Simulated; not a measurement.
# PdRb2Br5Se, a composed functional: a self-consistent calculation at fixed positions

Program: an electronic-structure code (development build), plane waves with its own PAW datasets. The cell is a crystal's, with a point defect. It was generated, and needn't be a real material.

## Input

Lengths are in Å, energies in eV and positions fractional. Keys for the starting density, mixing and convergence are left out.

```yaml
crystal:
  lattice:
    - [-0.049474, 5.037068, 5.043852]
    - [5.01422, 0.09618, 4.898199]
    - [5.017013, 4.894208, 0.093387]
  atoms:
    - { symbol: Pd, position: [0.005722, 1.0e-05, 0.980479] }
    - { symbol: Rb, position: [0.250479, 0.260228, 0.258786] }
    - { symbol: Rb, position: [0.737297, 0.737277, 0.774377] }
    - { symbol: Br, position: [0.739573, 0.262292, 0.247433] }
    - { symbol: Br, position: [0.248977, 0.741468, 0.241572] }
    - { symbol: Br, position: [0.242214, 0.73389, 0.770197] }
    - { symbol: Se, position: [0.762739, 0.241486, 0.751599] }
    - { symbol: Br, position: [0.248824, 0.25009, 0.737841] }
    - { symbol: Br, position: [0.75038, 0.743044, 0.246238] }
kpoints:
  mp_grid: { grid: [3, 3, 3], shift: [0.0, 0.5, 0.5] }
magnetization:
  spin_polarized: false
scf:
  occupations: { method: cold, width: 0.2932 }
  lower_state_search: "off"
hamiltonian:
  pseudopotentials: { kind: paw }
  xc: { exchange: { b88: 0.38, rpw86: 0.62 }, correlation: pbesol }
basis:
  ecutwfc: 420
```

## Result

- Free energy: -33205.4495 eV per cell, -3689.4944 eV per atom (its zero depends on the PAW datasets)
- Energy extrapolated to zero smearing: -33205.4637 eV per cell
- Valence electrons: 87
- k-points at the start of the run: 14
- Spin: not polarised

Electrons near each atom are the smooth valence density's integral over a sphere (radii in Å: Pd 1.40, Rb 1.40, Br 1.40, Se 1.40). The spheres may overlap, only waves up to 11 Å⁻¹ are summed, and the values aren't ionic charges.

| Atom | Electrons |
|---|---|
| Pd 1 | 17.49 |
| Rb 2 | 7.48 |
| Rb 3 | 7.47 |
| Br 4 | 6.02 |
| Br 5 | 6.13 |
| Br 6 | 6.11 |
| Se 7 | 14.90 |
| Br 8 | 6.10 |
| Br 9 | 6.04 |

Long-wave Fourier components of the smooth valence density, as its integral over the cell times exp(-iG·r), in electrons:

| h k l | d, Å | Re | Im |
|---|---|---|---|
| 1 0 0 | 5.858 | 16.3 | 8.01 |
| 1 1 1 | 5.782 | 17.7 | 9.94 |
| 0 0 1 | 5.634 | 17.1 | 10.4 |
| 0 1 0 | 5.630 | 13.9 | -8.63 |
| 0 1 1 | 5.040 | 20.7 | 5.42 |
| 1 1 0 | 4.920 | 20.7 | -0.74 |
| 1 0 1 | 4.913 | 3.44 | 3.64 |
| 2 1 1 | 3.564 | 7.20 | 1.36 |
| 1 0 -1 | 3.538 | 23.4 | -2.11 |
| 1 -1 0 | 3.534 | 7.19 | 1.16 |
| 1 2 1 | 3.503 | 23.4 | 0.52 |
| 1 1 2 | 3.502 | 6.61 | 2.23 |
| 0 1 -1 | 3.395 | 6.48 | -0.60 |
| 1 -1 -1 | 3.056 | 13.0 | 6.13 |

This state isn't known to be the ground state.
